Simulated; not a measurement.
# Os2GeLu, PBE: a self-consistent calculation at fixed positions

Program: an electronic-structure code (development build), plane waves with its own PAW datasets. The cell is a known structure type with other elements put in, then strained and with its atoms displaced. It was generated, and needn't be a real material.

## Input

Lengths are in Å, energies in eV and positions fractional. Keys for the starting density, mixing and convergence are left out.

```yaml
crystal:
  lattice:
    - [-0.002565, 3.299007, 3.288911]
    - [3.221926, -0.020233, 3.306579]
    - [3.212659, 3.307408, -0.010966]
  atoms:
    - { symbol: Os, position: [0.209925, 0.226233, 0.338902] }
    - { symbol: Os, position: [0.73539, 0.687016, 0.751242] }
    - { symbol: Ge, position: [0.100358, 0.907835, 0.975145] }
    - { symbol: Lu, position: [0.440859, 0.482279, 0.577362] }
kpoints:
  mp_grid: { grid: [5, 5, 5], shift: [0.0, 0.0, 0.0] }
magnetization:
  spin_polarized: false
scf:
  occupations: { method: fermi_dirac, width: 0.0282 }
  lower_state_search: "off"
hamiltonian:
  pseudopotentials: { kind: paw }
  xc: pbe
basis:
  ecutwfc: 420
```

## Result

- Free energy: -41794.5250 eV per cell, -10448.6313 eV per atom (its zero depends on the PAW datasets)
- Energy extrapolated to zero smearing: -41794.5207 eV per cell
- Valence electrons: 71
- k-points at the start of the run: 63
- Spin: not polarised

Electrons near each atom are the smooth valence density's integral over a sphere (radii in Å: Os 1.40, Ge 1.40, Lu 1.40). The spheres may overlap, only waves up to 11 Å⁻¹ are summed, and the values aren't ionic charges.

| Atom | Electrons |
|---|---|
| Os 1 | 14.83 |
| Os 2 | 14.86 |
| Ge 3 | 13.21 |
| Lu 4 | 23.41 |

Long-wave Fourier components of the smooth valence density, as its integral over the cell times exp(-iG·r), in electrons:

| h k l | d, Å | Re | Im |
|---|---|---|---|
| 0 1 0 | 3.803 | -12.9 | 3.04 |
| 0 0 1 | 3.788 | -12.3 | 12.5 |
| 1 0 0 | 3.776 | -7.62 | -13.1 |
| 1 1 1 | 3.772 | -1.73 | 2.33 |
| 1 0 1 | 3.313 | 7.65 | -4.56 |
| 1 1 0 | 3.303 | 8.27 | -0.69 |
| 0 1 1 | 3.219 | 6.15 | 0.37 |
| 0 1 -1 | 2.349 | 30.8 | 18.5 |
| 2 1 1 | 2.329 | 32.5 | 5.28 |
| 1 -1 0 | 2.313 | 29.4 | -5.15 |
| 1 2 1 | 2.308 | 31.1 | 11.6 |
| 1 1 2 | 2.304 | 31.0 | -5.93 |
| 1 0 -1 | 2.303 | 25.9 | 10.5 |
| 1 -1 1 | 1.999 | -9.33 | -3.20 |

This state isn't known to be the ground state.
